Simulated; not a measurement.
# Pd3Dy3Ge3, PBE: a self-consistent calculation at fixed positions

Program: an electronic-structure code (development build), plane waves with its own PAW datasets. The cell is a known structure type with other elements put in, then strained and with its atoms displaced. It was generated, and needn't be a real material.

## Input

Lengths are in Å, energies in eV and positions fractional. Keys for the starting density, mixing and convergence are left out.

```yaml
crystal:
  lattice:
    - [7.064318, 0.026357, -0.089712]
    - [-3.509333, 6.258356, 0.013902]
    - [-0.050268, -0.020027, 3.964875]
  atoms:
    - { symbol: Pd, position: [0.22194, 0.963898, 0.424582] }
    - { symbol: Pd, position: [0.730955, 0.82013, 0.458538] }
    - { symbol: Pd, position: [0.976839, 0.286136, 0.435215] }
    - { symbol: Dy, position: [0.590328, 0.99642, 0.019691] }
    - { symbol: Dy, position: [0.428545, 0.450463, 0.030572] }
    - { symbol: Dy, position: [0.024231, 0.580998, 0.013896] }
    - { symbol: Ge, position: [0.343619, 0.651206, 0.538738] }
    - { symbol: Ge, position: [0.667127, 0.310383, 0.531471] }
    - { symbol: Ge, position: [0.988818, 0.001738, 0.972025] }
kpoints:
  mp_grid: { grid: [3, 3, 5], shift: [0.5, 0.0, 0.0] }
magnetization:
  spin_polarized: false
scf:
  occupations: { method: fermi_dirac }
  lower_state_search: "off"
hamiltonian:
  pseudopotentials: { kind: paw }
  xc: pbe
basis:
  ecutwfc: 420
```

## Result

- Free energy: -65614.2660 eV per cell, -7290.4740 eV per atom (its zero depends on the PAW datasets)
- Energy extrapolated to zero smearing: -65613.1417 eV per cell
- Valence electrons: 156
- k-points at the start of the run: 23
- Spin: not polarised

Electrons near each atom are the smooth valence density's integral over a sphere (radii in Å: Pd 1.40, Dy 1.40, Ge 1.40). The spheres may overlap, only waves up to 11 Å⁻¹ are summed, and the values aren't ionic charges.

| Atom | Electrons |
|---|---|
| Pd 1 | 17.22 |
| Pd 2 | 17.50 |
| Pd 3 | 17.50 |
| Dy 4 | 18.09 |
| Dy 5 | 18.01 |
| Dy 6 | 18.06 |
| Ge 7 | 13.37 |
| Ge 8 | 13.15 |
| Ge 9 | 13.02 |

Long-wave Fourier components of the smooth valence density, as its integral over the cell times exp(-iG·r), in electrons:

| h k l | d, Å | Re | Im |
|---|---|---|---|
| 0 1 0 | 6.271 | 5.08 | 4.51 |
| 1 0 0 | 6.173 | 2.84 | 2.94 |
| 1 -1 0 | 6.135 | -6.48 | 16.5 |
| 0 0 1 | 3.964 | -4.85 | -14.7 |
| 1 1 0 | 3.609 | 10.4 | 7.24 |
| 1 -2 0 | 3.586 | 11.4 | -10.7 |
| 2 -1 0 | 3.531 | -16.4 | -6.06 |
| 1 0 -1 | 3.377 | 0.56 | 0.52 |
| 0 1 -1 | 3.366 | -4.00 | 6.15 |
| 1 -1 -1 | 3.356 | 3.00 | -0.97 |
| 0 1 1 | 3.336 | -5.81 | -2.78 |
| 1 -1 1 | 3.304 | 4.20 | -3.02 |
| 1 0 1 | 3.295 | -3.22 | -6.56 |
| 0 2 0 | 3.136 | 22.3 | 14.2 |

This state isn't known to be the ground state.
